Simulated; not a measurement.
# Be2B, PBE: a self-consistent calculation at fixed positions

Program: an electronic-structure code (development build), plane waves with its own PAW datasets. The cell matches entry 9009052 of the Crystallography Open Database, at 1.014 times its volume per atom.

## Input

Lengths are in Å, energies in eV and positions fractional. Keys for the starting density, mixing and convergence are left out.

```yaml
crystal:
  lattice:
    - [0.0, 2.346016, 2.346016]
    - [2.346016, 0.0, 2.346016]
    - [2.346016, 2.346016, 0.0]
  atoms:
    - { symbol: Be, position: [0.25, 0.25, 0.25] }
    - { symbol: Be, position: [0.75, 0.75, 0.75] }
    - { symbol: B, position: [0.0, 0.0, 0.0] }
kpoints:
  mp_grid: { grid: [7, 7, 7], shift: [0.0, 0.0, 0.0] }
magnetization:
  spin_polarized: false
scf:
  occupations: { method: fermi_dirac }
  lower_state_search: "off"
hamiltonian:
  pseudopotentials: { kind: paw }
  xc: pbe
basis:
  ecutwfc: 420
```

## Result

- Free energy: -341.2564 eV per cell, -113.7521 eV per atom (its zero depends on the PAW datasets)
- Energy extrapolated to zero smearing: -341.2368 eV per cell
- Valence electrons: 7
- k-points at the start of the run: 20
- Spin: not polarised

Electrons near each atom are the smooth valence density's integral over a sphere (radii in Å: Be 1.31, B 1.15). The spheres may overlap, only waves up to 11 Å⁻¹ are summed, and the values aren't ionic charges.

| Atom | Electrons |
|---|---|
| Be 1 | 2.37 |
| Be 2 | 2.37 |
| B 3 | 2.98 |

Long-wave Fourier components of the smooth valence density, as its integral over the cell times exp(-iG·r), in electrons:

| h k l | d, Å | Re | Im |
|---|---|---|---|
| 0 0 1 | 2.709 | 1.19 | 0.00 |
| 0 1 0 | 2.709 | 1.19 | 0.00 |
| 1 0 0 | 2.709 | 1.19 | 0.00 |
| 1 1 1 | 2.709 | 1.19 | 0.00 |
| 0 1 1 | 2.346 | 0.39 | 0.00 |
| 1 0 1 | 2.346 | 0.39 | 0.00 |
| 1 1 0 | 2.346 | 0.39 | 0.00 |
| 1 2 1 | 1.659 | 0.05 | 0.00 |
| 2 1 1 | 1.659 | 0.05 | 0.00 |
| 0 1 -1 | 1.659 | 0.05 | 0.00 |
| 1 0 -1 | 1.659 | 0.05 | 0.00 |
| 1 1 2 | 1.659 | 0.05 | 0.00 |
| 1 -1 0 | 1.659 | 0.05 | 0.00 |
| 0 1 2 | 1.415 | -0.04 | 0.00 |

This state isn't known to be the ground state.
